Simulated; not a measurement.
# AsGeLa4I2Fe4, r2SCAN: a self-consistent calculation at fixed positions

Program: an electronic-structure code (development build), plane waves with its own PAW datasets. The cell is a stack of two films. It was generated, and needn't be a real material.

## Input

Lengths are in Å, energies in eV and positions fractional. Keys for the starting density, mixing and convergence are left out.

```yaml
crystal:
  lattice:
    - [3.972776, -0.011695, -0.010197]
    - [-1.996875, 3.590305, 0.021226]
    - [-0.058205, 0.102656, 22.69122]
  atoms:
    - { symbol: As, position: [0.058181, 0.206712, 0.103705] }
    - { symbol: Ge, position: [0.395221, 0.835194, 0.0458] }
    - { symbol: La, position: [0.809124, 0.296051, 0.752683] }
    - { symbol: La, position: [0.752899, 0.209654, 0.31708] }
    - { symbol: La, position: [0.766765, 0.290718, 0.512284] }
    - { symbol: La, position: [0.728174, 0.23966, 0.940056] }
    - { symbol: I, position: [0.395963, 0.642631, 0.622103] }
    - { symbol: I, position: [0.069987, 0.926083, 0.204223] }
    - { symbol: Fe, position: [0.438968, 0.600086, 0.85603] }
    - { symbol: Fe, position: [0.080421, 0.953118, 0.41716] }
    - { symbol: Fe, position: [0.463933, 0.683082, 0.41541] }
    - { symbol: Fe, position: [0.162282, 0.004866, 0.842067] }
kpoints:
  mp_grid: { grid: [5, 5, 1], shift: [0.5, 0.0, 0.0] }
magnetization:
  spin_polarized: false
scf:
  occupations: { method: gaussian, width: 0.2047 }
  lower_state_search: "off"
hamiltonian:
  pseudopotentials: { kind: paw }
  xc: r2scan
basis:
  ecutwfc: 500
```

## Result

- Free energy: -67225.7160 eV per cell, -5602.1430 eV per atom (its zero depends on the PAW datasets)
- Energy extrapolated to zero smearing: -67225.6055 eV per cell
- Valence electrons: 171
- k-points at the start of the run: 13
- Spin: not polarised

Electrons near each atom are the smooth valence density's integral over a sphere (radii in Å: As 1.40, Ge 1.40, La 1.40, I 1.40, Fe 1.40). The spheres may overlap, only waves up to 11 Å⁻¹ are summed, and the values aren't ionic charges.

| Atom | Electrons |
|---|---|
| As 1 | 13.98 |
| Ge 2 | 12.83 |
| La 3 | 8.17 |
| La 4 | 8.17 |
| La 5 | 8.18 |
| La 6 | 8.24 |
| I 7 | 15.16 |
| I 8 | 15.20 |
| Fe 9 | 15.82 |
| Fe 10 | 15.86 |
| Fe 11 | 15.87 |
| Fe 12 | 15.84 |

Long-wave Fourier components of the smooth valence density, as its integral over the cell times exp(-iG·r), in electrons:

| h k l | d, Å | Re | Im |
|---|---|---|---|
| 0 0 1 | 22.690 | 3.90 | -1.85 |
| 0 0 2 | 11.345 | 8.22 | 23.4 |
| 0 0 3 | 7.563 | -23.5 | -18.9 |
| 0 0 4 | 5.673 | -37.2 | -1.20 |
| 0 0 5 | 4.538 | 24.0 | -41.6 |
| 0 0 6 | 3.782 | -14.0 | -11.2 |
| 0 1 0 | 3.584 | 19.8 | 14.6 |
| 0 1 1 | 3.545 | 10.9 | -33.0 |
| 0 1 -1 | 3.535 | 11.6 | 10.2 |
| 1 -1 0 | 3.483 | 8.70 | 19.2 |
| 1 0 0 | 3.466 | -1.31 | -26.6 |
| 1 -1 -1 | 3.448 | 4.78 | 3.09 |
| 1 -1 1 | 3.438 | -8.84 | -7.12 |
| 0 1 2 | 3.427 | -9.95 | 10.6 |

This state isn't known to be the ground state.
